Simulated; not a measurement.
# SmCl3, PBE: a self-consistent calculation at fixed positions

Program: an electronic-structure code (development build), plane waves with its own PAW datasets. The cell is a known structure type with other elements put in, then strained and with its atoms displaced. It was generated, and needn't be a real material.

## Input

Lengths are in Å, energies in eV and positions fractional. Keys for the starting density, mixing and convergence are left out.

```yaml
crystal:
  lattice:
    - [4.774371, 0.093816, -0.062145]
    - [0.093816, 4.463571, 0.021883]
    - [-0.062145, 0.021883, 4.426187]
  atoms:
    - { symbol: Sm, position: [0.079551, 0.063888, 0.902778] }
    - { symbol: Cl, position: [0.02925, 0.468507, 0.491321] }
    - { symbol: Cl, position: [0.481496, 0.03464, 0.475071] }
    - { symbol: Cl, position: [0.552124, 0.472606, 0.115255] }
kpoints:
  mp_grid: { grid: [4, 4, 4], shift: [0.5, 0.5, 0.5] }
magnetization:
  spin_polarized: false
scf:
  occupations: { method: fermi_dirac }
  lower_state_search: "off"
hamiltonian:
  pseudopotentials: { kind: paw }
  xc: pbe
basis:
  ecutwfc: 420
```

## Result

- Free energy: -11484.1644 eV per cell, -2871.0411 eV per atom (its zero depends on the PAW datasets)
- Energy extrapolated to zero smearing: -11483.7431 eV per cell
- Valence electrons: 37
- k-points at the start of the run: 32
- Spin: not polarised

Electrons near each atom are the smooth valence density's integral over a sphere (radii in Å: Sm 1.40, Cl 1.28). The spheres may overlap, only waves up to 11 Å⁻¹ are summed, and the values aren't ionic charges.

| Atom | Electrons |
|---|---|
| Sm 1 | 13.55 |
| Cl 2 | 6.28 |
| Cl 3 | 6.24 |
| Cl 4 | 6.19 |

Long-wave Fourier components of the smooth valence density, as its integral over the cell times exp(-iG·r), in electrons:

| h k l | d, Å | Re | Im |
|---|---|---|---|
| 1 0 0 | 4.770 | 5.14 | -5.61 |
| 0 1 0 | 4.461 | 5.34 | -7.56 |
| 0 0 1 | 4.425 | 2.92 | 2.22 |
| 1 1 0 | 3.326 | 1.80 | -7.87 |
| 1 0 -1 | 3.289 | 0.55 | -9.12 |
| 1 0 1 | 3.201 | 7.06 | 5.89 |
| 1 -1 0 | 3.194 | 5.32 | -2.53 |
| 0 1 1 | 3.158 | 5.59 | 4.96 |
| 0 1 -1 | 3.125 | 2.57 | -8.63 |
| 1 1 -1 | 2.673 | 8.70 | -6.93 |
| 1 1 1 | 2.645 | 15.0 | -4.01 |
| 1 -1 -1 | 2.622 | 13.8 | -5.02 |
| 1 -1 1 | 2.558 | 12.3 | 1.44 |
| 2 0 0 | 2.385 | 9.83 | -7.36 |

This state isn't known to be the ground state.
